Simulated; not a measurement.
# CdTe2I2O4Sr2Bi2, PBE: a self-consistent calculation at fixed positions

Program: an electronic-structure code (development build), plane waves with its own PAW datasets. The cell is a stack of two films. It was generated, and needn't be a real material.

## Input

Lengths are in Å, energies in eV and positions fractional. Keys for the starting density, mixing and convergence are left out.

```yaml
crystal:
  lattice:
    - [5.294482, -0.116027, -0.002207]
    - [-0.139576, 6.378948, 0.017868]
    - [-0.004003, 0.026943, 9.511254]
  atoms:
    - { symbol: Cd, position: [0.518768, 0.480612, 0.121759] }
    - { symbol: Te, position: [0.006982, 0.695887, 0.121495] }
    - { symbol: Te, position: [0.019871, 0.210923, 0.138641] }
    - { symbol: I, position: [0.040808, 0.067645, 0.683935] }
    - { symbol: I, position: [0.540547, 0.571205, 0.653934] }
    - { symbol: O, position: [0.314006, 0.289171, 0.329722] }
    - { symbol: O, position: [0.808453, 0.813314, 0.325318] }
    - { symbol: O, position: [0.28752, 0.819775, 0.334282] }
    - { symbol: O, position: [0.803178, 0.315274, 0.315191] }
    - { symbol: Sr, position: [0.065711, 0.556006, 0.444099] }
    - { symbol: Sr, position: [0.567563, 0.059939, 0.89962] }
    - { symbol: Bi, position: [0.067819, 0.573944, 0.914652] }
    - { symbol: Bi, position: [0.562547, 0.04574, 0.434723] }
kpoints:
  mp_grid: { grid: [4, 3, 2], shift: [0.0, 0.5, 0.5] }
magnetization:
  spin_polarized: false
scf:
  occupations: { method: methfessel_paxton, width: 0.2456 }
  lower_state_search: "off"
hamiltonian:
  pseudopotentials: { kind: paw }
  xc: pbe
basis:
  ecutwfc: 420
```

## Result

- Free energy: -71385.2977 eV per cell, -5491.1767 eV per atom (its zero depends on the PAW datasets)
- Energy extrapolated to zero smearing: -71385.2949 eV per cell
- Valence electrons: 160
- k-points at the start of the run: 12
- Spin: not polarised

Electrons near each atom are the smooth valence density's integral over a sphere (radii in Å: Cd 1.40, Te 1.40, I 1.40, O 0.95, Sr 1.40, Bi 1.40). The spheres may overlap, only waves up to 11 Å⁻¹ are summed, and the values aren't ionic charges.

| Atom | Electrons |
|---|---|
| Cd 1 | 18.66 |
| Te 2 | 14.64 |
| Te 3 | 13.99 |
| I 4 | 15.13 |
| I 5 | 15.12 |
| O 6 | 5.53 |
| O 7 | 5.51 |
| O 8 | 5.53 |
| O 9 | 5.57 |
| Sr 10 | 8.23 |
| Sr 11 | 7.96 |
| Bi 12 | 13.32 |
| Bi 13 | 12.67 |

Long-wave Fourier components of the smooth valence density, as its integral over the cell times exp(-iG·r), in electrons:

| h k l | d, Å | Re | Im |
|---|---|---|---|
| 0 0 1 | 9.511 | 5.72 | -24.4 |
| 0 1 0 | 6.374 | -17.6 | -0.58 |
| 0 1 1 | 5.309 | -23.9 | 10.2 |
| 1 0 0 | 5.291 | 9.37 | -0.74 |
| 0 1 -1 | 5.281 | -15.2 | -8.67 |
| 0 0 2 | 4.756 | -6.94 | -17.4 |
| 1 0 -1 | 4.625 | 12.5 | -0.50 |
| 1 0 1 | 4.622 | 16.1 | -4.97 |
| 1 -1 0 | 4.162 | 7.36 | 0.06 |
| 1 1 0 | 3.986 | 10.1 | 6.60 |
| 0 1 2 | 3.822 | -7.76 | 25.4 |
| 1 -1 -1 | 3.818 | 6.77 | -13.6 |
| 1 -1 1 | 3.807 | -6.94 | 1.64 |
| 0 1 -2 | 3.801 | -3.29 | -14.3 |

This state isn't known to be the ground state.
